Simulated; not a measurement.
# SbHg2Na3O6, a composed functional: a self-consistent calculation at fixed positions

Program: an electronic-structure code (development build), plane waves with its own PAW datasets. The cell is a known structure type with other elements put in, then strained and with its atoms displaced. It was generated, and needn't be a real material.

## Input

Lengths are in Å, energies in eV and positions fractional. Keys for the starting density, mixing and convergence are left out.

```yaml
crystal:
  lattice:
    - [2.911655, 5.039129, 0.080359]
    - [2.746056, -4.943437, -0.13482]
    - [1.946594, -0.093419, -5.654547]
  atoms:
    - { symbol: Sb, position: [0.047758, 0.021558, 0.953345] }
    - { symbol: Hg, position: [0.678098, 0.323949, 0.995242] }
    - { symbol: Hg, position: [0.318738, 0.661738, 0.993373] }
    - { symbol: Na, position: [0.503498, 0.520669, 0.513129] }
    - { symbol: Na, position: [0.853572, 0.165483, 0.475603] }
    - { symbol: Na, position: [0.108191, 0.799328, 0.539388] }
    - { symbol: O, position: [0.602081, 0.913785, 0.226732] }
    - { symbol: O, position: [0.090551, 0.38843, 0.801334] }
    - { symbol: O, position: [0.398795, 0.047555, 0.791862] }
    - { symbol: O, position: [0.936351, 0.630442, 0.192616] }
    - { symbol: O, position: [0.734468, 0.741822, 0.835488] }
    - { symbol: O, position: [0.255989, 0.243732, 0.213305] }
kpoints:
  mp_grid: { grid: [4, 4, 3], shift: [0.5, 0.0, 0.0] }
magnetization:
  spin_polarized: false
scf:
  occupations: { method: fermi_dirac, width: 0.0898 }
  lower_state_search: "off"
hamiltonian:
  pseudopotentials: { kind: paw }
  xc: { exchange: r2scan, correlation: pbesol }
basis:
  ecutwfc: 500
```

## Result

- Free energy: -42080.1629 eV per cell, -3506.6802 eV per atom (its zero depends on the PAW datasets)
- Energy extrapolated to zero smearing: -42080.1562 eV per cell
- Valence electrons: 118
- k-points at the start of the run: 24
- Spin: not polarised

Electrons near each atom are the smooth valence density's integral over a sphere (radii in Å: Sb 1.40, Hg 1.40, Na 1.40, O 0.95). The spheres may overlap, only waves up to 11 Å⁻¹ are summed, and the values aren't ionic charges.

| Atom | Electrons |
|---|---|
| Sb 1 | 13.33 |
| Hg 2 | 18.68 |
| Hg 3 | 18.86 |
| Na 4 | 8.35 |
| Na 5 | 8.31 |
| Na 6 | 8.33 |
| O 7 | 5.60 |
| O 8 | 5.77 |
| O 9 | 5.74 |
| O 10 | 5.68 |
| O 11 | 5.72 |
| O 12 | 5.61 |

Long-wave Fourier components of the smooth valence density, as its integral over the cell times exp(-iG·r), in electrons:

| h k l | d, Å | Re | Im |
|---|---|---|---|
| 0 0 1 | 5.631 | 32.7 | 5.16 |
| 1 -1 0 | 4.986 | -3.52 | 0.18 |
| 1 0 0 | 4.792 | 0.08 | -2.85 |
| 0 1 0 | 4.611 | -3.83 | 1.18 |
| 1 0 1 | 4.292 | -0.59 | -1.54 |
| 0 1 1 | 4.279 | -5.22 | -0.45 |
| 1 -1 -1 | 3.818 | -9.65 | -3.67 |
| 1 -1 1 | 3.653 | -5.69 | -1.09 |
| 1 0 -1 | 3.229 | -8.16 | -5.01 |
| 0 1 -1 | 3.123 | -2.43 | -2.59 |
| 2 -1 0 | 2.880 | 12.0 | -6.52 |
| 0 1 2 | 2.825 | -4.03 | 5.63 |
| 0 0 2 | 2.816 | 28.1 | 6.68 |
| 1 1 1 | 2.798 | 9.63 | 0.41 |

This state isn't known to be the ground state.
